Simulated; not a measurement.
# Te4Au2Cl2, PBE: a self-consistent calculation at fixed positions

Program: an electronic-structure code (development build), plane waves with its own PAW datasets. The cell is a slab in vacuum. It was generated, and needn't be a real material.

## Input

Lengths are in Å, energies in eV and positions fractional. Keys for the starting density, mixing and convergence are left out.

```yaml
crystal:
  lattice:
    - [4.079414, 0.0, 0.0]
    - [1.958489, 5.758868, 0.0]
    - [0.0, 0.0, 20.591234]
  atoms:
    - { symbol: Te, position: [0.574514, 0.817143, 0.125689] }
    - { symbol: Te, position: [0.322243, 0.277177, 0.342787] }
    - { symbol: Te, position: [0.329605, 0.274232, 0.170858] }
    - { symbol: Te, position: [0.52627, 0.840427, 0.381268] }
    - { symbol: Au, position: [0.096186, 0.811326, 0.046772] }
    - { symbol: Au, position: [0.880957, 0.209278, 0.25993] }
    - { symbol: Cl, position: [0.82219, 0.338722, 0.043541] }
    - { symbol: Cl, position: [0.078372, 0.718252, 0.25663] }
kpoints:
  mp_grid: { grid: [5, 3, 1], shift: [0.0, 0.0, 0.0] }
magnetization:
  spin_polarized: false
scf:
  occupations: { method: fermi_dirac }
  lower_state_search: "off"
hamiltonian:
  pseudopotentials: { kind: paw }
  xc: pbe
basis:
  ecutwfc: 420
```

## Result

- Free energy: -56376.9768 eV per cell, -7047.1221 eV per atom (its zero depends on the PAW datasets)
- Energy extrapolated to zero smearing: -56376.9040 eV per cell
- Valence electrons: 116
- k-points at the start of the run: 8
- Spin: not polarised

Electrons near each atom are the smooth valence density's integral over a sphere (radii in Å: Te 1.40, Au 1.40, Cl 1.28). The spheres may overlap, only waves up to 11 Å⁻¹ are summed, and the values aren't ionic charges.

| Atom | Electrons |
|---|---|
| Te 1 | 14.05 |
| Te 2 | 14.09 |
| Te 3 | 13.97 |
| Te 4 | 13.98 |
| Au 5 | 17.74 |
| Au 6 | 17.88 |
| Cl 7 | 6.09 |
| Cl 8 | 6.14 |

Long-wave Fourier components of the smooth valence density, as its integral over the cell times exp(-iG·r), in electrons:

| h k l | d, Å | Re | Im |
|---|---|---|---|
| 0 0 1 | 20.591 | 21.5 | -81.9 |
| 0 0 2 | 10.296 | -17.0 | -9.50 |
| 0 0 3 | 6.864 | 17.6 | -17.1 |
| 0 1 0 | 5.759 | 14.5 | -2.87 |
| 0 1 1 | 5.546 | -11.8 | 2.47 |
| 0 1 -1 | 5.546 | 14.6 | 20.5 |
| 0 0 4 | 5.148 | -10.2 | -19.9 |
| 0 1 2 | 5.026 | 10.9 | 30.3 |
| 0 1 -2 | 5.026 | -6.98 | 30.3 |
| 0 1 3 | 4.412 | 33.8 | -5.84 |
| 0 1 -3 | 4.412 | -28.7 | 10.4 |
| 0 0 5 | 4.118 | 3.02 | -2.52 |
| 1 0 0 | 3.862 | -3.50 | -9.42 |
| 0 1 4 | 3.838 | 1.12 | -15.5 |

This state isn't known to be the ground state.
